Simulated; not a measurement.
# Se4Cl4Hg6, a composed functional: a self-consistent calculation at fixed positions

Program: an electronic-structure code (development build), plane waves with its own PAW datasets. The cell is a crystal's, with a point defect. It was generated, and needn't be a real material.

## Input

Lengths are in Å, energies in eV and positions fractional. Keys for the starting density, mixing and convergence are left out.

```yaml
crystal:
  lattice:
    - [-4.521525, 4.518066, 4.44008]
    - [4.458877, -4.523746, 4.383111]
    - [4.419185, 4.421405, -4.445759]
  atoms:
    - { symbol: Se, position: [0.542399, 0.536168, 0.548406] }
    - { symbol: Se, position: [0.471367, 0.994886, 0.938543] }
    - { symbol: Se, position: [0.935106, 0.456024, 0.979694] }
    - { symbol: Se, position: [0.009363, 0.928819, 0.513569] }
    - { symbol: Cl, position: [0.009447, 0.012191, 0.012805] }
    - { symbol: Cl, position: [0.49296, 0.006638, 0.483003] }
    - { symbol: Hg, position: [0.452805, 0.46262, 0.963254] }
    - { symbol: Cl, position: [0.007317, 0.460581, 0.486282] }
    - { symbol: Hg, position: [0.236672, 0.547988, 0.28518] }
    - { symbol: Hg, position: [0.746655, 0.971384, 0.233852] }
    - { symbol: Hg, position: [0.297475, 0.246137, 0.525801] }
    - { symbol: Hg, position: [0.246629, 0.773586, 0.924964] }
    - { symbol: Cl, position: [0.574128, 0.300338, 0.257876] }
    - { symbol: Hg, position: [0.930936, 0.216064, 0.75338] }
kpoints:
  mp_grid: { grid: [3, 3, 3], shift: [0.0, 0.0, 0.0] }
magnetization:
  spin_polarized: false
scf:
  occupations: { method: fermi_dirac }
  lower_state_search: "off"
hamiltonian:
  pseudopotentials: { kind: paw }
  xc: { exchange: b88, correlation: lyp }
basis:
  ecutwfc: 420
```

## Result

- Free energy: -109298.7083 eV per cell, -7807.0506 eV per atom (its zero depends on the PAW datasets)
- Energy extrapolated to zero smearing: -109298.7065 eV per cell
- Valence electrons: 212
- k-points at the start of the run: 14
- Spin: not polarised

Electrons near each atom are the smooth valence density's integral over a sphere (radii in Å: Se 1.40, Cl 1.28, Hg 1.40). The spheres may overlap, only waves up to 11 Å⁻¹ are summed, and the values aren't ionic charges.

| Atom | Electrons |
|---|---|
| Se 1 | 15.13 |
| Se 2 | 16.23 |
| Se 3 | 15.73 |
| Se 4 | 14.91 |
| Cl 5 | 6.18 |
| Cl 6 | 6.22 |
| Hg 7 | 18.58 |
| Cl 8 | 6.22 |
| Hg 9 | 18.65 |
| Hg 10 | 18.51 |
| Hg 11 | 18.76 |
| Hg 12 | 19.19 |
| Cl 13 | 6.22 |
| Hg 14 | 18.96 |

Long-wave Fourier components of the smooth valence density, as its integral over the cell times exp(-iG·r), in electrons:

| h k l | d, Å | Re | Im |
|---|---|---|---|
| 1 -1 0 | 6.372 | 1.33 | 27.5 |
| 1 0 -1 | 6.302 | -12.4 | -6.46 |
| 0 1 -1 | 6.284 | -17.7 | 14.5 |
| 1 0 0 | 6.274 | -4.32 | -24.3 |
| 0 0 1 | 6.227 | 7.10 | 2.94 |
| 0 1 0 | 6.213 | -6.10 | -15.0 |
| 1 -1 1 | 4.469 | -32.5 | 3.42 |
| 1 -1 -1 | 4.438 | -58.1 | 6.32 |
| 1 1 -1 | 4.411 | -36.9 | -22.3 |
| 2 -1 0 | 3.672 | -27.6 | 17.4 |
| 2 -1 -1 | 3.669 | -2.69 | 31.5 |
| 1 -2 1 | 3.658 | -17.8 | -25.7 |
| 2 0 -1 | 3.642 | 25.6 | -17.5 |
| 1 -2 0 | 3.635 | -10.9 | 14.7 |

This state isn't known to be the ground state.
